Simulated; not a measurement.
# Rh6Si6Dy3, r2SCAN: a self-consistent calculation at fixed positions

Program: an electronic-structure code (development build), plane waves with its own PAW datasets. The cell is a slab in vacuum. It was generated, and needn't be a real material.

## Input

Lengths are in Å, energies in eV and positions fractional. Keys for the starting density, mixing and convergence are left out.

```yaml
crystal:
  lattice:
    - [3.997471, 0.0, 0.0]
    - [2.093489, 7.8052, 0.0]
    - [0.0, 0.0, 19.162359]
  atoms:
    - { symbol: Rh, position: [0.885711, 0.192067, 0.100736] }
    - { symbol: Rh, position: [0.094873, 0.805742, 0.237729] }
    - { symbol: Rh, position: [0.270049, 0.417974, 0.379392] }
    - { symbol: Rh, position: [0.325486, 0.405569, 0.031837] }
    - { symbol: Rh, position: [0.507492, 0.020856, 0.160753] }
    - { symbol: Rh, position: [0.651054, 0.618192, 0.302453] }
    - { symbol: Si, position: [0.470708, 0.107073, 0.047106] }
    - { symbol: Si, position: [0.635543, 0.715719, 0.184905] }
    - { symbol: Si, position: [0.816276, 0.321641, 0.318994] }
    - { symbol: Si, position: [0.730682, 0.512357, 0.081569] }
    - { symbol: Si, position: [0.935866, 0.116875, 0.21513] }
    - { symbol: Si, position: [0.130519, 0.71005, 0.351367] }
    - { symbol: Dy, position: [0.079245, 0.807438, 0.064493] }
    - { symbol: Dy, position: [0.269148, 0.412035, 0.203946] }
    - { symbol: Dy, position: [0.472068, 0.014837, 0.332395] }
kpoints:
  mp_grid: { grid: [5, 3, 1], shift: [0.0, 0.0, 0.0] }
magnetization:
  spin_polarized: false
scf:
  occupations: { method: fermi_dirac }
  lower_state_search: standard
hamiltonian:
  pseudopotentials: { kind: paw }
  xc: r2scan
basis:
  ecutwfc: 500
```

## Result

- Free energy: -74175.6436 eV per cell, -4945.0429 eV per atom (its zero depends on the PAW datasets)
- Energy extrapolated to zero smearing: -74175.0800 eV per cell
- Valence electrons: 186
- k-points at the start of the run: 8
- Spin: not polarised

Electrons near each atom are the smooth valence density's integral over a sphere (radii in Å: Rh 1.40, Si 1.40, Dy 1.40). The spheres may overlap, only waves up to 11 Å⁻¹ are summed, and the values aren't ionic charges.

| Atom | Electrons |
|---|---|
| Rh 1 | 16.74 |
| Rh 2 | 16.71 |
| Rh 3 | 16.28 |
| Rh 4 | 16.39 |
| Rh 5 | 16.74 |
| Rh 6 | 16.73 |
| Si 7 | 3.94 |
| Si 8 | 3.91 |
| Si 9 | 3.65 |
| Si 10 | 3.67 |
| Si 11 | 3.98 |
| Si 12 | 3.92 |
| Dy 13 | 17.80 |
| Dy 14 | 17.82 |
| Dy 15 | 17.79 |

Long-wave Fourier components of the smooth valence density, as its integral over the cell times exp(-iG·r), in electrons:

| h k l | d, Å | Re | Im |
|---|---|---|---|
| 0 0 1 | 19.162 | 42.1 | -132 |
| 0 0 2 | 9.581 | -31.8 | -23.6 |
| 0 1 0 | 7.805 | -4.07 | -2.79 |
| 0 1 1 | 7.229 | 11.1 | -7.38 |
| 0 1 -1 | 7.229 | 4.03 | -4.91 |
| 0 0 3 | 6.388 | 24.9 | -20.1 |
| 0 1 2 | 6.051 | -13.1 | -31.6 |
| 0 1 -2 | 6.051 | 1.31 | 2.20 |
| 0 1 3 | 4.943 | -35.5 | 4.98 |
| 0 1 -3 | 4.943 | 4.48 | 11.1 |
| 0 0 4 | 4.791 | -10.9 | -34.6 |
| 0 1 4 | 4.083 | -3.69 | 16.9 |
| 0 1 -4 | 4.083 | -27.9 | 23.6 |
| 0 2 0 | 3.903 | 13.4 | 22.3 |

This state isn't known to be the ground state.
